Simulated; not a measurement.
# LuNi2N4, HSE06: a self-consistent calculation at fixed positions

Program: an electronic-structure code (development build), plane waves with its own PAW datasets. The cell is a known structure type with other elements put in, at an estimated volume. It was generated, and needn't be a real material.

## Input

Lengths are in Å, energies in eV and positions fractional. Keys for the starting density, mixing and convergence are left out.

```yaml
crystal:
  lattice:
    - [3.485607, 0.0, 0.0]
    - [-1.742803, 3.018627, 0.0]
    - [0.0, -2.012415, 8.536901]
  atoms:
    - { symbol: Lu, position: [0.0, 0.0, 0.0] }
    - { symbol: Ni, position: [0.21518, 0.43036, 0.64554] }
    - { symbol: Ni, position: [0.78482, 0.56964, 0.35446] }
    - { symbol: "N", position: [0.1281, 0.2562, 0.3843] }
    - { symbol: "N", position: [0.8719, 0.7438, 0.6157] }
    - { symbol: "N", position: [0.2926, 0.5852, 0.8778] }
    - { symbol: "N", position: [0.7074, 0.4148, 0.1222] }
kpoints:
  mp_grid: { grid: [4, 4, 1], shift: [0, 0, 0] }
magnetization:
  spin_polarized: false
scf:
  occupations: { method: fermi_dirac }
hamiltonian:
  pseudopotentials: { kind: paw }
  xc: hse06
basis:
  ecutwfc: 420
```

## Result

The hybrid ran on the mesh above. Its free energy and density were then corrected to a 6×6×2 mesh, by adding the change that a PBE run showed between the two meshes.

- Free energy: -27936.9975 eV per cell, -3990.9996 eV per atom (its zero depends on the PAW datasets)
- Valence electrons: 81
- k-points at the start of the run: 7
- Spin: not polarised

Electrons near each atom are the smooth valence density's integral over a sphere (radii in Å: Lu 1.40, Ni 1.38, N 1.02). The spheres may overlap, only waves up to 11 Å⁻¹ are summed, and the values aren't ionic charges.

| Atom | Electrons |
|---|---|
| Lu 1 | 23.20 |
| Ni 2 | 17.79 |
| Ni 3 | 17.79 |
| N 4 | 4.55 |
| N 5 | 4.55 |
| N 6 | 4.76 |
| N 7 | 4.76 |

Long-wave Fourier components of the smooth valence density, as its integral over the cell times exp(-iG·r), in electrons:

| h k l | d, Å | Re | Im |
|---|---|---|---|
| 0 0 1 | 8.537 | 2.34 | 0.00 |
| 0 0 2 | 4.269 | 13.7 | 0.00 |
| 0 1 -1 | 2.998 | 25.8 | 0.00 |
| 1 0 0 | 2.998 | 25.8 | 0.00 |
| 1 -1 0 | 2.998 | 25.8 | 0.00 |
| 0 1 0 | 2.938 | -13.2 | 0.00 |
| 1 0 -1 | 2.938 | -13.2 | 0.00 |
| 1 -1 1 | 2.938 | -13.2 | 0.00 |
| 0 0 3 | 2.846 | 40.1 | 0.00 |
| 1 0 1 | 2.730 | 29.6 | 0.00 |
| 0 1 -2 | 2.730 | 29.7 | 0.00 |
| 1 -1 -1 | 2.730 | 29.6 | 0.00 |
| 0 1 1 | 2.601 | 28.5 | 0.00 |
| 1 0 -2 | 2.601 | 28.6 | 0.00 |

This state isn't known to be the ground state.
